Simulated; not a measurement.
# NbNiSb, r2SCAN with spin-orbit coupling: a self-consistent calculation at fixed positions

Program: an electronic-structure code (development build), plane waves with its own PAW datasets. The cell is a known structure type with other elements put in, then strained and with its atoms displaced. It was generated, and needn't be a real material.

## Input

Lengths are in Å, energies in eV and positions fractional. Keys for the starting density, mixing and convergence are left out.

```yaml
crystal:
  lattice:
    - [0.046118, 2.853276, 2.800903]
    - [2.954506, -0.038219, 2.88524]
    - [2.901729, 2.884837, 0.014557]
  atoms:
    - { symbol: Nb, position: [0.54212, 0.489861, 0.449353], spin: 1, spin_axis: [0.01153, 0.71358, 0.70048] }
    - { symbol: Ni, position: [0.270531, 0.277397, 0.22411], spin: 2, spin_axis: [0.01153, 0.71358, 0.70048] }
    - { symbol: Sb, position: [0.990623, 0.997172, 0.021499] }
kpoints:
  mp_grid: { grid: [6, 5, 5], shift: [0.5, 0.5, 0.5] }
magnetization:
  noncollinear: true
  spin_orbit: true
scf:
  occupations: { method: fermi_dirac }
hamiltonian:
  pseudopotentials: { kind: paw_fr }
  xc: r2scan
basis:
  ecutwfc: 500
```

## Result

- Free energy: -16889.7591 eV per cell, -5629.9197 eV per atom (its zero depends on the PAW datasets)
- Energy extrapolated to zero smearing: -16889.7139 eV per cell
- Valence electrons: 46
- k-points at the start of the run: 150
- Spin: spinor wavefunctions
- Total spin moment of the cell: about (0.0, 0.5, 0.5) μB

Electrons near each atom are the smooth valence density's integral over a sphere (radii in Å: Nb 1.40, Ni 1.38, Sb 1.40). The spheres may overlap, only waves up to 11 Å⁻¹ are summed, and the values aren't ionic charges. The spin moments are the program's own, under a smooth weight round each atom that overlaps its neighbours', so an atom can show some of a neighbour's spin and they needn't add up to the total.

| Atom | Electrons | Spin moment (x, y, z), μB |
|---|---|---|
| Nb 1 | 11.68 | 0.01, 0.30, 0.29 |
| Ni 2 | 18.61 | 0.00, 0.11, 0.11 |
| Sb 3 | 13.63 | 0.00, 0.01, 0.01 |

Long-wave Fourier components of the smooth valence density, as its integral over the cell times exp(-iG·r), in electrons:

| h k l | d, Å | Re | Im |
|---|---|---|---|
| 0 1 0 | 3.389 | -0.42 | -14.6 |
| 1 1 1 | 3.329 | 4.08 | 12.7 |
| 0 0 1 | 3.307 | 4.67 | -17.8 |
| 1 0 0 | 3.257 | 0.48 | -11.5 |
| 0 1 1 | 2.904 | 1.19 | 1.59 |
| 1 0 1 | 2.888 | 1.67 | -0.75 |
| 1 1 0 | 2.834 | 1.97 | 3.33 |
| 1 2 1 | 2.064 | 20.1 | -2.84 |
| 1 -1 0 | 2.049 | 20.4 | -0.54 |
| 0 1 -1 | 2.048 | 19.8 | -3.58 |
| 1 1 2 | 2.046 | 20.1 | 0.73 |
| 2 1 1 | 1.998 | 19.5 | -3.31 |
| 1 0 -1 | 1.994 | 18.8 | -3.90 |
| 0 2 1 | 1.768 | 4.09 | 7.45 |

This state isn't known to be the ground state.
